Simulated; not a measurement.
# Eu4Cu4, PBE: a self-consistent calculation at fixed positions

Program: an electronic-structure code (development build), plane waves with its own PAW datasets. The cell is a known structure type with other elements put in, at an estimated volume. It was generated, and needn't be a real material.

## Input

Lengths are in Å, energies in eV and positions fractional. Keys for the starting density, mixing and convergence are left out.

```yaml
crystal:
  lattice:
    - [5.61343592, 0.0, 0.0]
    - [0.57496216, 5.98218628, 0.0]
    - [1.19709978, 2.23754375, 5.71314627]
  atoms:
    - { symbol: Eu, position: [0.236, 0.1484, 0.0772] }
    - { symbol: Eu, position: [0.764, 0.8516, 0.9228] }
    - { symbol: Eu, position: [0.6738, 0.3014, 0.3494] }
    - { symbol: Eu, position: [0.3262, 0.6986, 0.6506] }
    - { symbol: Cu, position: [0.1354, 0.244, 0.5683] }
    - { symbol: Cu, position: [0.8646, 0.756, 0.4317] }
    - { symbol: Cu, position: [0.2098, 0.6086, 0.1951] }
    - { symbol: Cu, position: [0.7902, 0.3914, 0.8049] }
kpoints:
  mp_grid: { grid: [3, 3, 3], shift: [0.5, 0.0, 0.5] }
magnetization:
  spin_polarized: true
scf:
  occupations: { method: gaussian, width: 0.0151 }
hamiltonian:
  pseudopotentials: { kind: paw }
  xc: pbe
basis:
  ecutwfc: 420
```

## Result

- Free energy: -61567.4138 eV per cell, -7695.9267 eV per atom (its zero depends on the PAW datasets)
- Energy extrapolated to zero smearing: -61567.4135 eV per cell
- Valence electrons: 144
- k-points at the start of the run: 14
- Spin: collinear
- Total spin moment of the cell: about 29.0 μB

Electrons near each atom are the smooth valence density's integral over a sphere (radii in Å: Eu 1.40, Cu 1.40). The spheres may overlap, only waves up to 11 Å⁻¹ are summed, and the values aren't ionic charges. The spin moments are the program's own, from other spheres that don't overlap.

| Atom | Electrons | Spin moment, μB |
|---|---|---|
| Eu 1 | 14.85 | 6.82 |
| Eu 2 | 14.85 | 6.82 |
| Eu 3 | 14.82 | 6.80 |
| Eu 4 | 14.82 | 6.80 |
| Cu 5 | 18.44 | 0.00 |
| Cu 6 | 18.44 | 0.00 |
| Cu 7 | 18.44 | 0.00 |
| Cu 8 | 18.44 | 0.00 |

Long-wave Fourier components of the smooth valence density, as the integral over the cell of the density times exp(-iG·r), in electrons:

| h k l | d, Å | Re | Im |
|---|---|---|---|
| 0 0 1 | 5.713 | -11.6 | 0.00 |
| 0 1 0 | 5.570 | -18.0 | 0.00 |
| 1 0 0 | 5.508 | 21.3 | 0.00 |
| 0 1 1 | 5.003 | 12.9 | 0.00 |
| 1 0 1 | 4.348 | -21.9 | 0.00 |
| 1 1 1 | 4.066 | 29.1 | 0.00 |
| 1 1 0 | 3.969 | -4.23 | 0.00 |
| 1 -1 0 | 3.866 | 2.84 | 0.00 |
| 1 0 -1 | 3.668 | 4.69 | 0.00 |
| 1 -1 -1 | 3.423 | 3.45 | 0.00 |
| 0 1 -1 | 3.414 | -0.38 | 0.00 |
| 0 1 2 | 3.030 | 21.1 | 0.00 |
| 1 -1 1 | 3.019 | -13.4 | 0.00 |
| 0 2 1 | 2.965 | 7.46 | 0.00 |

This state isn't known to be the ground state.
